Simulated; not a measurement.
# Co3S2Sn2, r2SCAN: a self-consistent calculation at fixed positions

Program: an electronic-structure code (development build), plane waves with its own PAW datasets. The cell is strained, with displaced atoms. It was generated, and needn't be a real material.

## Input

Lengths are in Å, energies in eV and positions fractional. Keys for the starting density, mixing and convergence are left out.

```yaml
crystal:
  lattice:
    - [2.66786, 4.741415, -0.069762]
    - [-2.614747, 4.71075, -0.098788]
    - [0.006003, -3.230201, 4.385473]
  atoms:
    - { symbol: Co, position: [0.007785, 0.029039, 0.502729] }
    - { symbol: Co, position: [0.510108, 0.999033, 0.484182] }
    - { symbol: Co, position: [0.035942, 0.485729, 0.514386] }
    - { symbol: S, position: [0.301457, 0.344406, 0.881178] }
    - { symbol: S, position: [0.664923, 0.711524, 0.107763] }
    - { symbol: Sn, position: [0.514863, 0.443779, 0.547313] }
    - { symbol: Sn, position: [0.026937, 0.988901, 0.019094] }
kpoints:
  mp_grid: { grid: [4, 4, 4], shift: [0.5, 0.0, 0.5] }
magnetization:
  spin_polarized: true
scf:
  occupations: { method: fermi_dirac }
hamiltonian:
  pseudopotentials: { kind: paw }
  xc: r2scan
basis:
  ecutwfc: 500
```

## Result

- Free energy: -29282.8861 eV per cell, -4183.2694 eV per atom (its zero depends on the PAW datasets)
- Energy extrapolated to zero smearing: -29282.8301 eV per cell
- Valence electrons: 91
- k-points at the start of the run: 32
- Spin: collinear
- Total spin moment of the cell: about 2.5 μB

Electrons near each atom are the smooth valence density's integral over a sphere (radii in Å: Co 1.39, S 1.32, Sn 1.40). The spheres may overlap, only waves up to 11 Å⁻¹ are summed, and the values aren't ionic charges. The spin moments are the program's own, from other spheres that don't overlap.

| Atom | Electrons | Spin moment, μB |
|---|---|---|
| Co 1 | 16.79 | 1.36 |
| Co 2 | 17.37 | 0.49 |
| Co 3 | 17.29 | 0.90 |
| S 4 | 5.67 | -0.01 |
| S 5 | 5.62 | 0.01 |
| Sn 6 | 12.61 | -0.02 |
| Sn 7 | 12.34 | -0.01 |

Long-wave Fourier components of the smooth valence density, as its integral over the cell times exp(-iG·r), in electrons:

| h k l | d, Å | Re | Im |
|---|---|---|---|
| 1 1 -1 | 4.491 | 16.4 | -5.23 |
| 1 0 0 | 4.353 | 10.7 | -4.21 |
| 0 0 1 | 4.327 | -37.2 | 2.12 |
| 0 1 0 | 4.289 | 11.8 | -6.22 |
| 0 1 -1 | 3.796 | -3.02 | 15.2 |
| 1 0 -1 | 3.785 | -1.30 | 1.09 |
| 1 1 0 | 3.755 | 0.00 | 1.37 |
| 1 1 -2 | 2.721 | 3.10 | 6.50 |
| 2 1 -1 | 2.719 | 6.17 | 4.74 |
| 1 2 -1 | 2.691 | 4.46 | 7.63 |
| 1 0 1 | 2.648 | 3.63 | 0.33 |
| 1 -1 0 | 2.641 | 6.04 | 2.41 |
| 0 1 1 | 2.616 | 4.00 | 1.04 |
| 2 1 -2 | 2.329 | 13.2 | -8.77 |

This state isn't known to be the ground state.
